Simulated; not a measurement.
# Sn2As2Ca2, PBE: a self-consistent calculation at fixed positions

Program: an electronic-structure code (development build), plane waves with its own PAW datasets. The cell is a known structure type with other elements put in, at an estimated volume. It was generated, and needn't be a real material.

## Input

Lengths are in Å, energies in eV and positions fractional. Keys for the starting density, mixing and convergence are left out.

```yaml
crystal:
  lattice:
    - [2.055755, 3.56067, 0.0]
    - [-2.055755, 3.56067, 0.0]
    - [0.0, 0.0, 12.048824]
  atoms:
    - { symbol: Sn, position: [0.0, 0.0, 0.35787] }
    - { symbol: Sn, position: [0.0, 0.0, 0.85787] }
    - { symbol: As, position: [0.33333, 0.33334, 0.4737] }
    - { symbol: As, position: [0.66667, 0.66666, 0.9737] }
    - { symbol: Ca, position: [0.66667, 0.66666, 0.6437] }
    - { symbol: Ca, position: [0.33333, 0.33334, 0.1437] }
kpoints:
  mp_grid: { grid: [5, 5, 2], shift: [0.0, 0.0, 0.0] }
magnetization:
  spin_polarized: false
scf:
  occupations: { method: fermi_dirac }
  lower_state_search: "off"
hamiltonian:
  pseudopotentials: { kind: paw }
  xc: pbe
basis:
  ecutwfc: 420
```

## Result

- Free energy: -25397.1130 eV per cell, -4232.8522 eV per atom (its zero depends on the PAW datasets)
- Energy extrapolated to zero smearing: -25397.0305 eV per cell
- Valence electrons: 78
- k-points at the start of the run: 10
- Spin: not polarised

Electrons near each atom are the smooth valence density's integral over a sphere (radii in Å: Sn 1.40, As 1.40, Ca 1.40). The spheres may overlap, only waves up to 11 Å⁻¹ are summed, and the values aren't ionic charges.

| Atom | Electrons |
|---|---|
| Sn 1 | 12.19 |
| Sn 2 | 12.19 |
| As 3 | 14.08 |
| As 4 | 14.08 |
| Ca 5 | 8.36 |
| Ca 6 | 8.36 |

Long-wave Fourier components of the smooth valence density, as its integral over the cell times exp(-iG·r), in electrons:

| h k l | d, Å | Re | Im |
|---|---|---|---|
| 0 0 2 | 6.024 | 16.4 | 16.0 |
| 0 1 0 | 3.561 | 1.06 | 0.00 |
| 1 0 0 | 3.561 | 1.06 | 0.00 |
| 1 1 0 | 3.561 | 1.06 | 0.00 |
| 0 1 1 | 3.415 | -11.4 | 12.1 |
| 0 1 -1 | 3.415 | 11.4 | 12.1 |
| 1 0 1 | 3.415 | -11.4 | 12.1 |
| 1 0 -1 | 3.415 | 11.4 | 12.1 |
| 1 1 1 | 3.415 | 11.4 | -12.1 |
| 1 1 -1 | 3.415 | -11.4 | -12.1 |
| 0 1 2 | 3.065 | -11.9 | 18.4 |
| 0 1 -2 | 3.065 | -11.9 | -18.4 |
| 1 0 2 | 3.065 | -11.9 | 18.4 |
| 1 0 -2 | 3.065 | -11.9 | -18.4 |

This state isn't known to be the ground state.
